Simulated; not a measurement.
# Ru4La2, a composed functional: a self-consistent calculation at fixed positions

Program: an electronic-structure code (development build), plane waves with its own PAW datasets. The cell is strained, with displaced atoms. It was generated, and needn't be a real material.

## Input

Lengths are in Å, energies in eV and positions fractional. Keys for the starting density, mixing and convergence are left out.

```yaml
crystal:
  lattice:
    - [-0.016504, 3.656274, 4.066903]
    - [3.885467, -0.03178, 4.082179]
    - [3.753359, 3.539443, 0.100328]
  atoms:
    - { symbol: Ru, position: [0.61094, 0.611627, 0.606794] }
    - { symbol: Ru, position: [0.148418, 0.629725, 0.629777] }
    - { symbol: Ru, position: [0.622216, 0.613479, 0.125215] }
    - { symbol: Ru, position: [0.607243, 0.144849, 0.627184] }
    - { symbol: La, position: [0.997532, 0.005053, 0.024616] }
    - { symbol: La, position: [0.25625, 0.246908, 0.267459] }
kpoints:
  mp_grid: { grid: [4, 4, 4], shift: [0.0, 0.5, 0.5] }
magnetization:
  spin_polarized: false
scf:
  occupations: { method: fermi_dirac }
  lower_state_search: "off"
hamiltonian:
  pseudopotentials: { kind: paw }
  xc:
    exchange: { pbe: { weight: 1.0, kappa: 1.101, mu: 0.1024 } }
    correlation: { pbe: { weight: 1.0, beta: 0.0547 } }
basis:
  ecutwfc: 420
```

## Result

- Free energy: -35459.6520 eV per cell, -5909.9420 eV per atom (its zero depends on the PAW datasets)
- Energy extrapolated to zero smearing: -35459.5225 eV per cell
- Valence electrons: 86
- k-points at the start of the run: 32
- Spin: not polarised

Electrons near each atom are the smooth valence density's integral over a sphere (radii in Å: Ru 1.40, La 1.40). The spheres may overlap, only waves up to 11 Å⁻¹ are summed, and the values aren't ionic charges.

| Atom | Electrons |
|---|---|
| Ru 1 | 15.35 |
| Ru 2 | 15.32 |
| Ru 3 | 15.29 |
| Ru 4 | 15.29 |
| La 5 | 8.43 |
| La 6 | 8.46 |

Long-wave Fourier components of the smooth valence density, as its integral over the cell times exp(-iG·r), in electrons:

| h k l | d, Å | Re | Im |
|---|---|---|---|
| 0 1 0 | 4.469 | -13.2 | 8.59 |
| 1 0 0 | 4.453 | -14.6 | 7.90 |
| 1 1 1 | 4.410 | -14.2 | -8.59 |
| 0 0 1 | 4.265 | -12.3 | 9.31 |
| 1 1 0 | 4.022 | 5.40 | 0.09 |
| 0 1 1 | 3.824 | 2.29 | -0.44 |
| 1 0 1 | 3.611 | 5.16 | 0.16 |
| 1 2 1 | 2.814 | 7.29 | -3.72 |
| 1 0 -1 | 2.731 | 6.54 | 2.55 |
| 2 1 1 | 2.719 | 7.49 | 0.40 |
| 1 -1 0 | 2.680 | 6.56 | -1.46 |
| 0 1 -1 | 2.656 | 6.19 | 0.88 |
| 1 1 2 | 2.574 | 5.97 | -7.84 |
| 2 2 1 | 2.415 | 11.3 | -13.6 |

This state isn't known to be the ground state.
